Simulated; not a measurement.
# Fe2SiV, a composed functional: a self-consistent calculation at fixed positions

Program: an electronic-structure code (development build), plane waves with its own PAW datasets. The cell is a crystal's, with a point defect. It was generated, and needn't be a real material.

## Input

Lengths are in Å, energies in eV and positions fractional. Keys for the starting density, mixing and convergence are left out.

```yaml
crystal:
  lattice:
    - [-0.010069, 2.818185, 2.758462]
    - [2.780419, -0.010055, 2.758449]
    - [2.742286, 2.780039, 0.028077]
  atoms:
    - { symbol: Fe, position: [0.514429, 0.511235, 0.500312], spin: 4.0 }
    - { symbol: Si, position: [0.227139, 0.272982, 0.214501], spin: 0.0 }
    - { symbol: Fe, position: [0.779829, 0.741886, 0.761889], spin: -4.0 }
    - { symbol: V, position: [0.01915, 0.023202, 0.9216], spin: 2.0 }
kpoints:
  mp_grid: { grid: [6, 6, 6], shift: [0, 0, 0] }
magnetization:
  spin_polarized: true
scf:
  occupations: { method: fermi_dirac }
hamiltonian:
  pseudopotentials: { kind: paw }
  xc:
    exchange: pbe
    correlation: pbe
    exx: { coeff: 0.286, omega: 0.101 }
basis:
  ecutwfc: 420
```

## Result

- Free energy: -12504.6752 eV per cell, -3126.1688 eV per atom (its zero depends on the PAW datasets)
- Energy extrapolated to zero smearing: -12504.6662 eV per cell
- Valence electrons: 49
- k-points at the start of the run: 112
- Spin: collinear
- Total spin moment of the cell: about -2.8 μB

Electrons near each atom are the smooth valence density's integral over a sphere (radii in Å: Fe 1.40, Si 1.40, V 1.40). The spheres may overlap, only waves up to 11 Å⁻¹ are summed, and the values aren't ionic charges. The spin moments are the program's own, from other spheres that don't overlap.

| Atom | Electrons | Spin moment, μB |
|---|---|---|
| Fe 1 | 16.56 | -2.14 |
| Si 2 | 4.34 | 0.02 |
| Fe 3 | 16.45 | -2.85 |
| V 4 | 13.16 | 1.62 |

Long-wave Fourier components of the smooth valence density, as the integral over the cell of the density times exp(-iG·r), in electrons:

| h k l | d, Å | Re | Im |
|---|---|---|---|
| 0 1 0 | 3.218 | -4.00 | 10.1 |
| 1 0 0 | 3.218 | -0.71 | 10.4 |
| 1 1 1 | 3.203 | -6.02 | -6.33 |
| 0 0 1 | 3.160 | -3.00 | 14.7 |
| 1 0 1 | 2.804 | 6.99 | 4.43 |
| 0 1 1 | 2.766 | 6.57 | 2.11 |
| 1 1 0 | 2.744 | 6.72 | -2.35 |
| 1 -1 0 | 1.986 | 22.0 | -1.98 |
| 2 1 1 | 1.971 | 21.1 | -4.68 |
| 1 2 1 | 1.958 | 21.6 | -2.76 |
| 1 1 2 | 1.952 | 20.0 | -0.06 |
| 0 1 -1 | 1.951 | 20.6 | -2.76 |
| 1 0 -1 | 1.938 | 20.5 | -4.73 |
| 2 0 1 | 1.697 | -5.46 | -3.99 |

This state isn't known to be the ground state.
